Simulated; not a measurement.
# Bi3Eu, a composed functional: a self-consistent calculation at fixed positions

Program: an electronic-structure code (development build), plane waves with its own PAW datasets. The cell is a crystal's, with a point defect. It was generated, and needn't be a real material.

## Input

Lengths are in Å, energies in eV and positions fractional. Keys for the starting density, mixing and convergence are left out.

```yaml
crystal:
  lattice:
    - [4.927329, -0.024314, -0.002382]
    - [-0.024314, 4.928874, -0.010746]
    - [-0.002382, -0.010746, 4.919249]
  atoms:
    - { symbol: Bi, position: [0.001677, 0.507054, 0.502749] }
    - { symbol: Bi, position: [0.488237, 0.991851, 0.506567] }
    - { symbol: Eu, position: [0.493409, 0.489703, 0.993432], spin: 7.0 }
    - { symbol: Bi, position: [0.990916, 0.007436, 0.989294] }
kpoints:
  mp_grid: { grid: [4, 4, 4], shift: [0, 0, 0] }
magnetization:
  spin_polarized: true
scf:
  occupations: { method: fermi_dirac, width: 0.0111 }
hamiltonian:
  pseudopotentials: { kind: paw }
  xc: { preset: r2scan0, exx: 0.105 }
basis:
  ecutwfc: 500
```

## Result

- Free energy: -46011.2607 eV per cell, -11502.8152 eV per atom (its zero depends on the PAW datasets)
- Energy extrapolated to zero smearing: -46011.2607 eV per cell
- Valence electrons: 62
- k-points at the start of the run: 36
- Spin: collinear
- Total spin moment of the cell: about 7.1 μB

Electrons near each atom are the smooth valence density's integral over a sphere (radii in Å: Bi 1.40, Eu 1.40). The spheres may overlap, only waves up to 11 Å⁻¹ are summed, and the values aren't ionic charges. The spin moments are the program's own, from other spheres that don't overlap.

| Atom | Electrons | Spin moment, μB |
|---|---|---|
| Bi 1 | 12.85 | 0.01 |
| Bi 2 | 12.85 | 0.01 |
| Eu 3 | 14.85 | 6.94 |
| Bi 4 | 12.84 | 0.01 |

Long-wave Fourier components of the smooth valence density, as its integral over the cell times exp(-iG·r), in electrons:

| h k l | d, Å | Re | Im |
|---|---|---|---|
| 0 1 0 | 4.929 | -1.78 | -0.31 |
| 1 0 0 | 4.927 | -1.77 | -0.86 |
| 0 0 1 | 4.919 | 1.76 | 2.00 |
| 1 -1 0 | 3.502 | 1.72 | 0.17 |
| 0 1 -1 | 3.489 | -1.77 | -2.38 |
| 1 0 -1 | 3.483 | -1.81 | 0.90 |
| 1 0 1 | 3.479 | -1.79 | 0.77 |
| 0 1 1 | 3.474 | -1.70 | -1.63 |
| 1 1 0 | 3.467 | 1.77 | 0.62 |
| 1 -1 1 | 2.856 | 31.6 | 1.42 |
| 1 -1 -1 | 2.850 | 31.6 | 0.52 |
| 1 1 -1 | 2.839 | 31.4 | 1.13 |
| 1 1 1 | 2.829 | 31.2 | 2.02 |
| 0 2 0 | 2.464 | 26.3 | 0.55 |

This state isn't known to be the ground state.
